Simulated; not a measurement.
# AuGa6Y3, a composed functional: a self-consistent calculation at fixed positions

Program: an electronic-structure code (development build), plane waves with its own PAW datasets. The cell is a known structure type with other elements put in, at an estimated volume. It was generated, and needn't be a real material.

## Input

Lengths are in Å, energies in eV and positions fractional. Keys for the starting density, mixing and convergence are left out.

```yaml
crystal:
  lattice:
    - [4.098113, 0.0, 0.0]
    - [-0.088819, 6.190842, 0.0]
    - [-1.747262, -0.15159, 7.576979]
  atoms:
    - { symbol: Au, position: [0.0, 0.0, 0.0] }
    - { symbol: Ga, position: [0.13, 0.797, 0.793] }
    - { symbol: Ga, position: [0.87, 0.203, 0.207] }
    - { symbol: Ga, position: [0.162, 0.303, 0.885] }
    - { symbol: Ga, position: [0.838, 0.697, 0.115] }
    - { symbol: "Y", position: [0.0, 0.0, 0.5] }
    - { symbol: "Y", position: [0.3886, 0.4763, 0.2362] }
    - { symbol: "Y", position: [0.6114, 0.5237, 0.7638] }
    - { symbol: Ga, position: [0.484, 0.741, 0.478] }
    - { symbol: Ga, position: [0.516, 0.259, 0.522] }
kpoints:
  mp_grid: { grid: [5, 3, 3], shift: [0.0, 0.5, 0.5] }
magnetization:
  spin_polarized: false
scf:
  occupations: { method: fermi_dirac }
  lower_state_search: "off"
hamiltonian:
  pseudopotentials: { kind: paw }
  xc:
    exchange: { pbe: { weight: 1.0, kappa: 0.937, mu: 0.129 } }
    correlation: { pbe: { weight: 1.0, beta: 0.0829 } }
basis:
  ecutwfc: 420
```

## Result

- Free energy: -46773.6967 eV per cell, -4677.3697 eV per atom (its zero depends on the PAW datasets)
- Energy extrapolated to zero smearing: -46773.6162 eV per cell
- Valence electrons: 130
- k-points at the start of the run: 23
- Spin: not polarised

Electrons near each atom are the smooth valence density's integral over a sphere (radii in Å: Au 1.40, Ga 1.40, Y 1.40). The spheres may overlap, only waves up to 11 Å⁻¹ are summed, and the values aren't ionic charges.

| Atom | Electrons |
|---|---|
| Au 1 | 18.51 |
| Ga 2 | 12.55 |
| Ga 3 | 12.55 |
| Ga 4 | 12.38 |
| Ga 5 | 12.38 |
| Y 6 | 9.38 |
| Y 7 | 9.41 |
| Y 8 | 9.41 |
| Ga 9 | 12.36 |
| Ga 10 | 12.36 |

Long-wave Fourier components of the smooth valence density, as its integral over the cell times exp(-iG·r), in electrons:

| h k l | d, Å | Re | Im |
|---|---|---|---|
| 0 0 1 | 7.577 | 10.1 | 0.00 |
| 0 1 0 | 6.190 | 5.79 | 0.00 |
| 0 1 -1 | 4.841 | 9.71 | 0.00 |
| 0 1 1 | 4.747 | -2.01 | 0.00 |
| 1 0 0 | 3.993 | 14.8 | 0.00 |
| 1 0 -1 | 3.914 | 21.5 | 0.00 |
| 0 0 2 | 3.788 | 12.0 | 0.00 |
| 1 -1 0 | 3.384 | 30.7 | 0.00 |
| 1 1 0 | 3.327 | 27.7 | 0.00 |
| 1 -1 -1 | 3.320 | 0.23 | 0.00 |
| 1 1 -1 | 3.296 | -5.49 | 0.00 |
| 0 1 -2 | 3.260 | 19.9 | 0.00 |
| 1 0 1 | 3.244 | 51.6 | 0.00 |
| 0 1 2 | 3.203 | 25.5 | 0.00 |

This state isn't known to be the ground state.
